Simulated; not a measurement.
# Cs2Pr2Zn2Te6, a composed functional: a self-consistent calculation at fixed positions

Program: an electronic-structure code (development build), plane waves with its own PAW datasets. The cell is a slab in vacuum. It was generated, and needn't be a real material.

## Input

Lengths are in Å, energies in eV and positions fractional. Keys for the starting density, mixing and convergence are left out.

```yaml
crystal:
  lattice:
    - [4.448546, 0.0, 0.0]
    - [0.084323, 11.83568, 0.0]
    - [0.0, 0.0, 18.324365]
  atoms:
    - { symbol: Cs, position: [0.209488, 0.260836, 0.40656] }
    - { symbol: Cs, position: [0.711265, 0.752962, 0.388054] }
    - { symbol: Pr, position: [0.17233, 0.004336, 0.174639] }
    - { symbol: Pr, position: [0.203154, 0.490904, 0.165464] }
    - { symbol: Zn, position: [0.699279, 0.245704, 0.204852] }
    - { symbol: Zn, position: [0.650274, 0.748121, 0.125093] }
    - { symbol: Te, position: [0.715831, 0.063023, 0.27813] }
    - { symbol: Te, position: [0.686118, 0.556869, 0.059525] }
    - { symbol: Te, position: [0.685094, 0.938179, 0.048063] }
    - { symbol: Te, position: [0.670131, 0.438866, 0.284555] }
    - { symbol: Te, position: [0.180988, 0.244135, 0.115394] }
    - { symbol: Te, position: [0.199553, 0.766741, 0.226931] }
kpoints:
  mp_grid: { grid: [4, 2, 1], shift: [0.0, 0.5, 0.0] }
magnetization:
  spin_polarized: false
scf:
  occupations: { method: cold, width: 0.05 }
  lower_state_search: "off"
hamiltonian:
  pseudopotentials: { kind: paw }
  xc:
    exchange: { pbe: { weight: 1.0, kappa: 1.127, mu: 0.1324 } }
    correlation: pbe
basis:
  ecutwfc: 420
```

## Result

- Free energy: -72839.9114 eV per cell, -6069.9926 eV per atom (its zero depends on the PAW datasets)
- Energy extrapolated to zero smearing: -72839.8900 eV per cell
- Valence electrons: 164
- k-points at the start of the run: 4
- Spin: not polarised

Electrons near each atom are the smooth valence density's integral over a sphere (radii in Å: Cs 1.40, Pr 1.40, Zn 1.40, Te 1.40). The spheres may overlap, only waves up to 11 Å⁻¹ are summed, and the values aren't ionic charges.

| Atom | Electrons |
|---|---|
| Cs 1 | 6.69 |
| Cs 2 | 6.68 |
| Pr 3 | 10.44 |
| Pr 4 | 10.40 |
| Zn 5 | 11.22 |
| Zn 6 | 11.13 |
| Te 7 | 14.26 |
| Te 8 | 14.19 |
| Te 9 | 14.08 |
| Te 10 | 14.17 |
| Te 11 | 14.16 |
| Te 12 | 14.18 |

Long-wave Fourier components of the smooth valence density, as the integral over the cell of the density times exp(-iG·r), in electrons:

| h k l | d, Å | Re | Im |
|---|---|---|---|
| 0 0 1 | 18.324 | 48.0 | -120 |
| 0 1 0 | 11.836 | 1.75 | -1.52 |
| 0 1 1 | 9.942 | -4.67 | 7.24 |
| 0 1 -1 | 9.942 | 7.03 | 9.85 |
| 0 0 2 | 9.162 | -35.0 | -48.5 |
| 0 1 2 | 7.245 | 2.39 | 11.0 |
| 0 1 -2 | 7.245 | -6.62 | 11.2 |
| 0 0 3 | 6.108 | -14.7 | -10.4 |
| 0 2 0 | 5.918 | -1.45 | 3.19 |
| 0 2 1 | 5.631 | 13.6 | 3.76 |
| 0 2 -1 | 5.631 | 9.95 | -5.26 |
| 0 1 3 | 5.428 | 7.11 | 10.2 |
| 0 1 -3 | 5.428 | -7.13 | -0.71 |
| 0 2 2 | 4.971 | 1.85 | 0.70 |

This state isn't known to be the ground state. Spin polarisation was switched off, and a magnetic state may lie much lower.
